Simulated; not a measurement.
# Br4Zn8N4, a composed functional: a self-consistent calculation at fixed positions

Program: an electronic-structure code (development build), plane waves with its own PAW datasets. The cell is a known structure type with other elements put in, at an estimated volume, with no exact symmetry. It was generated, and needn't be a real material.

## Input

Lengths are in Å, energies in eV and positions fractional. Keys for the starting density, mixing and convergence are left out.

```yaml
crystal:
  lattice:
    - [6.19206064, -0.03388674, -0.06202582]
    - [-0.0416644, 7.48692733, -0.16154989]
    - [-0.06074988, -0.12869104, 6.0328622]
  atoms:
    - { symbol: Br, position: [0.450764, 0.391047, 0.387141] }
    - { symbol: Br, position: [0.580322, 0.628794, 0.861097] }
    - { symbol: Br, position: [0.082671, 0.876719, 0.891398] }
    - { symbol: Br, position: [0.91707, 0.091145, 0.370082] }
    - { symbol: Zn, position: [0.624163, 0.691698, 0.353286] }
    - { symbol: Zn, position: [0.354166, 0.33665, 0.832452] }
    - { symbol: Zn, position: [0.865776, 0.166978, 0.856721] }
    - { symbol: Zn, position: [0.143874, 0.815804, 0.358069] }
    - { symbol: Zn, position: [0.504488, 0.945203, 0.652065] }
    - { symbol: Zn, position: [0.517995, 0.020886, 0.176937] }
    - { symbol: Zn, position: [0.011831, 0.446123, 0.167279] }
    - { symbol: Zn, position: [0.968521, 0.548131, 0.689445] }
    - { symbol: "N", position: [0.434223, 0.873211, 0.372472] }
    - { symbol: "N", position: [0.558689, 0.135732, 0.890087] }
    - { symbol: "N", position: [0.044256, 0.379068, 0.883002] }
    - { symbol: "N", position: [0.930465, 0.629641, 0.381129] }
kpoints:
  mp_grid: { grid: [3, 3, 3], shift: [0.0, 0.0, 0.5] }
magnetization:
  spin_polarized: false
scf:
  occupations: { method: cold, width: 0.1097 }
  lower_state_search: "off"
hamiltonian:
  pseudopotentials: { kind: paw }
  xc: { exchange: { rpbe: 0.77, pbe: 0.23 }, correlation: pbe }
basis:
  ecutwfc: 420
```

## Result

- Free energy: -39282.4049 eV per cell, -2455.1503 eV per atom (its zero depends on the PAW datasets)
- Energy extrapolated to zero smearing: -39282.4049 eV per cell
- Valence electrons: 144
- k-points at the start of the run: 14
- Spin: not polarised

Electrons near each atom are the smooth valence density's integral over a sphere (radii in Å: Br 1.40, Zn 1.40, N 1.02). The spheres may overlap, only waves up to 11 Å⁻¹ are summed, and the values aren't ionic charges.

| Atom | Electrons |
|---|---|
| Br 1 | 6.15 |
| Br 2 | 6.17 |
| Br 3 | 6.13 |
| Br 4 | 6.15 |
| Zn 5 | 11.86 |
| Zn 6 | 11.41 |
| Zn 7 | 11.61 |
| Zn 8 | 11.82 |
| Zn 9 | 11.76 |
| Zn 10 | 11.88 |
| Zn 11 | 11.82 |
| Zn 12 | 11.72 |
| N 13 | 5.28 |
| N 14 | 4.85 |
| N 15 | 5.08 |
| N 16 | 4.91 |

Long-wave Fourier components of the smooth valence density, as its integral over the cell times exp(-iG·r), in electrons:

| h k l | d, Å | Re | Im |
|---|---|---|---|
| 0 1 0 | 7.481 | 0.93 | 4.83 |
| 1 0 0 | 6.191 | -0.97 | 3.00 |
| 0 0 1 | 6.028 | -1.09 | 0.29 |
| 1 -1 0 | 4.797 | -25.1 | 4.88 |
| 0 1 -1 | 4.796 | -20.6 | -22.7 |
| 1 1 0 | 4.742 | -24.7 | -1.65 |
| 0 1 1 | 4.598 | 17.7 | -30.7 |
| 1 0 -1 | 4.364 | 5.93 | -1.76 |
| 1 0 1 | 4.275 | 4.21 | 1.67 |
| 1 1 -1 | 3.808 | 8.07 | 7.46 |
| 1 -1 1 | 3.775 | -5.89 | 11.8 |
| 0 2 0 | 3.741 | 10.5 | 5.20 |
| 1 -1 -1 | 3.732 | 2.95 | 5.46 |
| 1 1 1 | 3.652 | -8.17 | 6.32 |

This state isn't known to be the ground state.
